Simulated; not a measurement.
# Br12Ir4, PBE: a self-consistent calculation at fixed positions

Program: an electronic-structure code (development build), plane waves with its own PAW datasets. The cell is a known structure type with other elements put in, then strained and with its atoms displaced. It was generated, and needn't be a real material.

## Input

Lengths are in Å, energies in eV and positions fractional. Keys for the starting density, mixing and convergence are left out.

```yaml
crystal:
  lattice:
    - [11.139895, 0.1514, -0.183515]
    - [0.078988, 5.842583, -0.026981]
    - [-0.105952, -0.029858, 6.264653]
  atoms:
    - { symbol: Br, position: [0.400358, 0.257038, 0.108165] }
    - { symbol: Br, position: [0.10786, 0.248605, 0.070987] }
    - { symbol: Br, position: [0.899102, 0.751362, 0.921079] }
    - { symbol: Br, position: [0.58121, 0.753266, 0.930911] }
    - { symbol: Ir, position: [0.264183, 0.019255, 0.267378] }
    - { symbol: Ir, position: [0.268103, 0.477815, 0.278686] }
    - { symbol: Ir, position: [0.747859, 0.988021, 0.748544] }
    - { symbol: Ir, position: [0.744872, 0.52606, 0.775547] }
    - { symbol: Br, position: [0.259212, 0.748353, 0.978687] }
    - { symbol: Br, position: [0.750871, 0.261464, 0.020623] }
    - { symbol: Br, position: [0.266455, 0.234488, 0.555185] }
    - { symbol: Br, position: [0.748296, 0.761308, 0.419982] }
    - { symbol: Br, position: [0.580185, 0.238442, 0.573565] }
    - { symbol: Br, position: [0.905355, 0.239796, 0.580009] }
    - { symbol: Br, position: [0.104391, 0.747246, 0.419664] }
    - { symbol: Br, position: [0.390694, 0.725915, 0.421538] }
kpoints:
  mp_grid: { grid: [2, 3, 3], shift: [0.5, 0.5, 0.5] }
magnetization:
  spin_polarized: false
scf:
  occupations: { method: fermi_dirac }
  lower_state_search: "off"
hamiltonian:
  pseudopotentials: { kind: paw }
  xc: pbe
basis:
  ecutwfc: 420
```

## Result

- Free energy: -81137.1833 eV per cell, -5071.0740 eV per atom (its zero depends on the PAW datasets)
- Energy extrapolated to zero smearing: -81137.1317 eV per cell
- Valence electrons: 152
- k-points at the start of the run: 9
- Spin: not polarised

Electrons near each atom are the smooth valence density's integral over a sphere (radii in Å: Br 1.40, Ir 1.40). The spheres may overlap, only waves up to 11 Å⁻¹ are summed, and the values aren't ionic charges.

| Atom | Electrons |
|---|---|
| Br 1 | 6.50 |
| Br 2 | 6.18 |
| Br 3 | 6.29 |
| Br 4 | 6.12 |
| Ir 5 | 16.57 |
| Ir 6 | 16.74 |
| Ir 7 | 16.18 |
| Ir 8 | 16.25 |
| Br 9 | 6.28 |
| Br 10 | 6.58 |
| Br 11 | 6.68 |
| Br 12 | 6.17 |
| Br 13 | 6.06 |
| Br 14 | 6.02 |
| Br 15 | 6.09 |
| Br 16 | 6.55 |

Long-wave Fourier components of the smooth valence density, as the integral over the cell of the density times exp(-iG·r), in electrons:

| h k l | d, Å | Re | Im |
|---|---|---|---|
| 1 0 0 | 11.132 | -5.91 | -1.92 |
| 0 0 1 | 6.262 | -1.55 | -1.78 |
| 0 1 0 | 5.841 | 0.47 | -0.30 |
| 2 0 0 | 5.566 | -63.2 | 6.84 |
| 1 0 -1 | 5.537 | 63.2 | 4.11 |
| 1 0 1 | 5.382 | -60.8 | 9.84 |
| 1 1 0 | 5.230 | -5.82 | 1.35 |
| 1 -1 0 | 5.116 | 8.10 | 0.13 |
| 0 1 -1 | 4.290 | 1.96 | 0.69 |
| 0 1 1 | 4.253 | -6.32 | 2.60 |
| 2 0 -1 | 4.231 | -5.06 | -3.16 |
| 2 0 1 | 4.093 | 6.47 | -0.51 |
| 2 1 0 | 4.085 | 0.58 | -1.54 |
| 1 1 -1 | 4.061 | -1.86 | -6.10 |

This state isn't known to be the ground state.
